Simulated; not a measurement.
# Tm2Si2Al, PBE: a self-consistent calculation at fixed positions

Program: an electronic-structure code (development build), plane waves with its own PAW datasets. The cell matches entry 1526752 of the Crystallography Open Database, at 1.036 times its volume per atom.

## Input

Lengths are in Å, energies in eV and positions fractional. Keys for the starting density, mixing and convergence are left out.

```yaml
crystal:
  lattice:
    - [-4.27709084, 2.90249233, 2.01560562]
    - [4.27709084, -2.90249233, 2.01560562]
    - [4.27709084, 2.90249233, -2.01560562]
  atoms:
    - { symbol: Tm, position: [0.5, 0.21287, 0.71287] }
    - { symbol: Tm, position: [0.5, 0.78713, 0.28713] }
    - { symbol: Si, position: [0.7899, 0.5, 0.2899] }
    - { symbol: Si, position: [0.2101, 0.5, 0.7101] }
    - { symbol: Al, position: [0.0, 0.0, 0.0] }
kpoints:
  mp_grid: { grid: [5, 5, 4], shift: [0.5, 0.0, 0.0] }
magnetization:
  spin_polarized: true
scf:
  occupations: { method: cold, width: 0.1615 }
hamiltonian:
  pseudopotentials: { kind: paw }
  xc: pbe
basis:
  ecutwfc: 420
```

## Result

- Free energy: -27634.9622 eV per cell, -5526.9924 eV per atom (its zero depends on the PAW datasets)
- Energy extrapolated to zero smearing: -27634.9313 eV per cell
- Valence electrons: 57
- k-points at the start of the run: 51
- Spin: collinear
- Total spin moment of the cell: about 2.8 μB

Electrons near each atom are the smooth valence density's integral over a sphere (radii in Å: Tm 1.40, Si 1.40, Al 1.40). The spheres may overlap, only waves up to 11 Å⁻¹ are summed, and the values aren't ionic charges. The spin moments are the program's own, from other spheres that don't overlap.

| Atom | Electrons | Spin moment, μB |
|---|---|---|
| Tm 1 | 20.89 | 1.43 |
| Tm 2 | 20.89 | 1.43 |
| Si 3 | 3.45 | 0.00 |
| Si 4 | 3.45 | 0.00 |
| Al 5 | 2.13 | -0.02 |

Long-wave Fourier components of the smooth valence density, as its integral over the cell times exp(-iG·r), in electrons:

| h k l | d, Å | Re | Im |
|---|---|---|---|
| 0 0 1 | 4.803 | -8.56 | 0.00 |
| 1 -1 0 | 4.803 | -8.56 | 0.00 |
| 1 -1 -1 | 4.277 | -27.5 | 0.00 |
| 0 1 0 | 3.647 | 5.55 | 0.00 |
| 1 0 -1 | 3.647 | 5.55 | 0.00 |
| 0 1 -1 | 3.311 | -31.7 | 0.00 |
| 1 0 0 | 3.311 | -31.7 | 0.00 |
| 1 -1 1 | 2.902 | 29.4 | 0.00 |
| 0 1 1 | 2.618 | 26.3 | 0.00 |
| 1 0 -2 | 2.618 | 26.3 | 0.00 |
| 1 -2 0 | 2.618 | 26.3 | 0.00 |
| 2 -1 -1 | 2.618 | 26.3 | 0.00 |
| 1 -1 -2 | 2.559 | 18.1 | 0.00 |
| 2 -2 -1 | 2.559 | 18.1 | 0.00 |

This state isn't known to be the ground state. An open f shell has many self-consistent states, and a run often ends in a higher one.
